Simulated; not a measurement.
# Cd6P4, r2SCAN: a self-consistent calculation at fixed positions

Program: an electronic-structure code (development build), plane waves with its own PAW datasets. The cell is a known structure type with other elements put in, at an estimated volume. It was generated, and needn't be a real material.

## Input

Lengths are in Å, energies in eV and positions fractional. Keys for the starting density, mixing and convergence are left out.

```yaml
crystal:
  lattice:
    - [6.237349, 0.0, 0.0]
    - [0.0, 6.237349, 0.0]
    - [0.0, 0.0, 6.237349]
  atoms:
    - { symbol: Cd, position: [0.0, 0.5, 0.5] }
    - { symbol: Cd, position: [0.0, 0.5, 0.0] }
    - { symbol: Cd, position: [0.5, 0.0, 0.5] }
    - { symbol: Cd, position: [0.0, 0.0, 0.5] }
    - { symbol: Cd, position: [0.5, 0.0, 0.0] }
    - { symbol: Cd, position: [0.5, 0.5, 0.0] }
    - { symbol: P, position: [0.25, 0.25, 0.25] }
    - { symbol: P, position: [0.25, 0.75, 0.75] }
    - { symbol: P, position: [0.75, 0.75, 0.25] }
    - { symbol: P, position: [0.75, 0.25, 0.75] }
kpoints:
  mp_grid: { grid: [3, 3, 3], shift: [0.0, 0.0, 0.0] }
magnetization:
  spin_polarized: false
scf:
  occupations: { method: fermi_dirac }
  lower_state_search: "off"
hamiltonian:
  pseudopotentials: { kind: paw }
  xc: r2scan
basis:
  ecutwfc: 500
```

## Result

- Free energy: -52645.1707 eV per cell, -5264.5171 eV per atom (its zero depends on the PAW datasets)
- Energy extrapolated to zero smearing: -52645.1457 eV per cell
- Valence electrons: 140
- k-points at the start of the run: 4
- Spin: not polarised

Electrons near each atom are the smooth valence density's integral over a sphere (radii in Å: Cd 1.40, P 1.39). The spheres may overlap, only waves up to 11 Å⁻¹ are summed, and the values aren't ionic charges.

| Atom | Electrons |
|---|---|
| Cd 1 | 18.70 |
| Cd 2 | 18.70 |
| Cd 3 | 18.70 |
| Cd 4 | 18.70 |
| Cd 5 | 18.70 |
| Cd 6 | 18.70 |
| P 7 | 4.46 |
| P 8 | 4.46 |
| P 9 | 4.46 |
| P 10 | 4.46 |

Long-wave Fourier components of the smooth valence density, as its integral over the cell times exp(-iG·r), in electrons:

| h k l | d, Å | Re | Im |
|---|---|---|---|
| 0 1 1 | 4.410 | -32.3 | 0.00 |
| 0 1 -1 | 4.410 | -32.3 | 0.00 |
| 1 0 1 | 4.410 | -32.3 | 0.00 |
| 1 0 -1 | 4.410 | -32.3 | 0.00 |
| 1 1 0 | 4.410 | -32.3 | 0.00 |
| 1 -1 0 | 4.410 | -32.3 | 0.00 |
| 1 1 1 | 3.601 | 0.00 | 10.1 |
| 1 1 -1 | 3.601 | 0.00 | -10.1 |
| 1 -1 1 | 3.601 | 0.00 | -10.1 |
| 1 -1 -1 | 3.601 | 0.00 | 10.1 |
| 0 0 2 | 3.119 | 75.0 | 0.00 |
| 0 2 0 | 3.119 | 75.0 | 0.00 |
| 2 0 0 | 3.119 | 75.0 | 0.00 |
| 1 1 2 | 2.546 | -23.8 | 0.00 |

This state isn't known to be the ground state.
